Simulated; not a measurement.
# CuLa, a composed functional: a self-consistent calculation at fixed positions

Program: an electronic-structure code (development build), plane waves with its own PAW datasets. The cell is a known structure type with other elements put in, at an estimated volume. It was generated, and needn't be a real material.

## Input

Lengths are in Å, energies in eV and positions fractional. Keys for the starting density, mixing and convergence are left out.

```yaml
crystal:
  lattice:
    - [3.654239, 0.0, 0.0]
    - [0.0, 3.654239, 0.0]
    - [0.0, 0.0, 3.654239]
  atoms:
    - { symbol: Cu, position: [0.0, 0.0, 0.0] }
    - { symbol: La, position: [0.5, 0.5, 0.5] }
kpoints:
  mp_grid: { grid: [5, 5, 5], shift: [0.5, 0.5, 0.5] }
magnetization:
  spin_polarized: false
scf:
  occupations: { method: fermi_dirac }
  lower_state_search: "off"
hamiltonian:
  pseudopotentials: { kind: paw }
  xc: { exchange: { rpw86: 0.26, slater: 0.74 }, correlation: pbe }
basis:
  ecutwfc: 420
```

## Result

- Free energy: -12645.7964 eV per cell, -6322.8982 eV per atom (its zero depends on the PAW datasets)
- Energy extrapolated to zero smearing: -12645.7627 eV per cell
- Valence electrons: 30
- k-points at the start of the run: 10
- Spin: not polarised

Electrons near each atom are the smooth valence density's integral over a sphere (radii in Å: Cu 1.40, La 1.40). The spheres may overlap, only waves up to 11 Å⁻¹ are summed, and the values aren't ionic charges.

| Atom | Electrons |
|---|---|
| Cu 1 | 18.29 |
| La 2 | 8.32 |

Long-wave Fourier components of the smooth valence density, as the integral over the cell of the density times exp(-iG·r), in electrons:

| h k l | d, Å | Re | Im |
|---|---|---|---|
| 0 0 1 | 3.654 | 10.5 | 0.00 |
| 0 1 0 | 3.654 | 10.5 | 0.00 |
| 1 0 0 | 3.654 | 10.5 | 0.00 |
| 0 1 1 | 2.584 | 16.4 | 0.00 |
| 0 1 -1 | 2.584 | 16.4 | 0.00 |
| 1 0 1 | 2.584 | 16.4 | 0.00 |
| 1 0 -1 | 2.584 | 16.4 | 0.00 |
| 1 1 0 | 2.584 | 16.4 | 0.00 |
| 1 -1 0 | 2.584 | 16.4 | 0.00 |
| 1 1 1 | 2.110 | 9.95 | 0.00 |
| 1 1 -1 | 2.110 | 9.95 | 0.00 |
| 1 -1 1 | 2.110 | 9.95 | 0.00 |
| 1 -1 -1 | 2.110 | 9.95 | 0.00 |
| 0 0 2 | 1.827 | 11.4 | 0.00 |

This state isn't known to be the ground state.
